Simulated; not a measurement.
# Sr2MoMgO6, r2SCAN: a self-consistent calculation at fixed positions

Program: an electronic-structure code (development build), plane waves with its own PAW datasets. The cell is disordered. It was generated, and needn't be a real material.

## Input

Lengths are in Å, energies in eV and positions fractional. Keys for the starting density, mixing and convergence are left out.

```yaml
crystal:
  lattice:
    - [5.442637, -1.287719, 0.379224]
    - [0.202072, 4.256009, 3.601564]
    - [0.906501, -1.156799, 4.806783]
  atoms:
    - { symbol: Sr, position: [0.777956, 0.63241, 0.921154] }
    - { symbol: Sr, position: [0.287367, 0.876734, 0.981837] }
    - { symbol: Mo, position: [0.452554, 0.489517, 0.610623] }
    - { symbol: Mg, position: [0.615056, 0.036548, 0.324916] }
    - { symbol: O, position: [0.255192, 0.123089, 0.283094] }
    - { symbol: O, position: [0.225076, 0.795381, 0.542373] }
    - { symbol: O, position: [0.255028, 0.38905, 0.344067] }
    - { symbol: O, position: [0.047328, 0.364276, 0.176109] }
    - { symbol: O, position: [0.012759, 0.502075, 0.530592] }
    - { symbol: O, position: [0.850153, 0.756297, 0.364679] }
kpoints:
  mp_grid: { grid: [4, 4, 4], shift: [0.0, 0.0, 0.0] }
magnetization:
  spin_polarized: false
scf:
  occupations: { method: tetrahedron }
  lower_state_search: "off"
hamiltonian:
  pseudopotentials: { kind: paw }
  xc: r2scan
basis:
  ecutwfc: 500
```

## Result

- Free energy: -17397.8253 eV per cell, -1739.7825 eV per atom (its zero depends on the PAW datasets)
- Valence electrons: 80
- k-points at the start of the run: 36
- Spin: not polarised

Electrons near each atom are the smooth valence density's integral over a sphere (radii in Å: Sr 1.40, Mo 1.40, Mg 1.40, O 0.95). The spheres may overlap, only waves up to 11 Å⁻¹ are summed, and the values aren't ionic charges.

| Atom | Electrons |
|---|---|
| Sr 1 | 8.28 |
| Sr 2 | 8.30 |
| Mo 3 | 12.62 |
| Mg 4 | 9.29 |
| O 5 | 5.59 |
| O 6 | 5.68 |
| O 7 | 5.60 |
| O 8 | 5.56 |
| O 9 | 5.50 |
| O 10 | 5.64 |

Long-wave Fourier components of the smooth valence density, as its integral over the cell times exp(-iG·r), in electrons:

| h k l | d, Å | Re | Im |
|---|---|---|---|
| 1 0 0 | 5.167 | -3.19 | -11.2 |
| 0 1 0 | 4.807 | -9.81 | 6.96 |
| 0 1 1 | 4.429 | -2.75 | -10.6 |
| 0 0 1 | 4.161 | -14.5 | -12.4 |
| 1 -1 0 | 4.107 | 0.20 | -2.34 |
| 1 0 1 | 4.079 | 2.60 | -0.80 |
| 1 1 1 | 3.657 | 2.48 | 2.99 |
| 1 -1 -1 | 3.129 | -7.71 | -8.03 |
| 1 1 0 | 3.128 | -11.5 | 2.47 |
| 1 0 -1 | 2.770 | 3.87 | 7.43 |
| 0 2 1 | 2.766 | -5.88 | 0.73 |
| 1 -1 1 | 2.752 | 4.02 | -1.74 |
| 2 0 1 | 2.698 | -13.9 | 6.60 |
| 2 0 0 | 2.583 | -5.90 | 0.67 |

This state isn't known to be the ground state.
